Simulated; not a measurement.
# S4Na4Cs3, a composed functional: a self-consistent calculation at fixed positions

Program: an electronic-structure code (development build), plane waves with its own PAW datasets. The cell is a crystal's, with a point defect. It was generated, and needn't be a real material.

## Input

Lengths are in Å, energies in eV and positions fractional. Keys for the starting density, mixing and convergence are left out.

```yaml
crystal:
  lattice:
    - [9.627351, -0.072632, 0.107019]
    - [-0.036316, 5.024259, -0.175561]
    - [0.087196, -0.286083, 8.11179]
  atoms:
    - { symbol: S, position: [0.126835, 0.252345, 0.206939] }
    - { symbol: S, position: [0.625436, 0.238587, 0.209004] }
    - { symbol: S, position: [0.372855, 0.751205, 0.78307] }
    - { symbol: S, position: [0.875547, 0.745093, 0.78829] }
    - { symbol: Na, position: [0.378652, 0.247062, 0.998426] }
    - { symbol: Na, position: [0.873284, 0.260722, 0.009566] }
    - { symbol: Na, position: [0.126402, 0.752008, 0.005189] }
    - { symbol: Na, position: [0.624776, 0.747851, 0.993653] }
    - { symbol: Cs, position: [0.123191, 0.249575, 0.646837] }
    - { symbol: Cs, position: [0.619791, 0.249605, 0.655892] }
    - { symbol: Cs, position: [0.372809, 0.756091, 0.359144] }
kpoints:
  mp_grid: { grid: [2, 4, 3], shift: [0.0, 0.5, 0.5] }
magnetization:
  spin_polarized: false
scf:
  occupations: { method: fermi_dirac }
  lower_state_search: "off"
hamiltonian:
  pseudopotentials: { kind: paw }
  xc: { exchange: { rpbe: 0.26, slater: 0.74 }, correlation: lyp }
basis:
  ecutwfc: 420
```

## Result

- Free energy: -25836.7637 eV per cell, -2348.7967 eV per atom (its zero depends on the PAW datasets)
- Energy extrapolated to zero smearing: -25836.6109 eV per cell
- Valence electrons: 87
- k-points at the start of the run: 12
- Spin: not polarised

Electrons near each atom are the smooth valence density's integral over a sphere (radii in Å: S 1.32, Na 1.40, Cs 1.40). The spheres may overlap, only waves up to 11 Å⁻¹ are summed, and the values aren't ionic charges.

| Atom | Electrons |
|---|---|
| S 1 | 5.09 |
| S 2 | 5.09 |
| S 3 | 5.15 |
| S 4 | 5.10 |
| Na 5 | 8.26 |
| Na 6 | 8.24 |
| Na 7 | 8.25 |
| Na 8 | 8.25 |
| Cs 9 | 6.66 |
| Cs 10 | 6.66 |
| Cs 11 | 6.66 |

Long-wave Fourier components of the smooth valence density, as its integral over the cell times exp(-iG·r), in electrons:

| h k l | d, Å | Re | Im |
|---|---|---|---|
| 1 0 0 | 9.625 | -5.80 | -5.69 |
| 0 0 1 | 8.095 | 25.6 | 6.10 |
| 1 0 1 | 6.261 | -1.03 | 6.04 |
| 1 0 -1 | 6.132 | 6.26 | 0.84 |
| 0 1 0 | 5.015 | 0.06 | -5.70 |
| 2 0 0 | 4.812 | 0.17 | -5.53 |
| 1 -1 0 | 4.472 | -4.74 | 2.75 |
| 1 1 0 | 4.423 | 3.00 | -3.91 |
| 0 1 -1 | 4.403 | 4.31 | 2.84 |
| 2 0 1 | 4.176 | -3.92 | 2.72 |
| 0 1 1 | 4.136 | -5.05 | 1.82 |
| 2 0 -1 | 4.099 | 3.58 | 1.67 |
| 0 0 2 | 4.048 | 11.2 | -5.41 |
| 1 -1 1 | 4.040 | 4.40 | 0.54 |

This state isn't known to be the ground state.
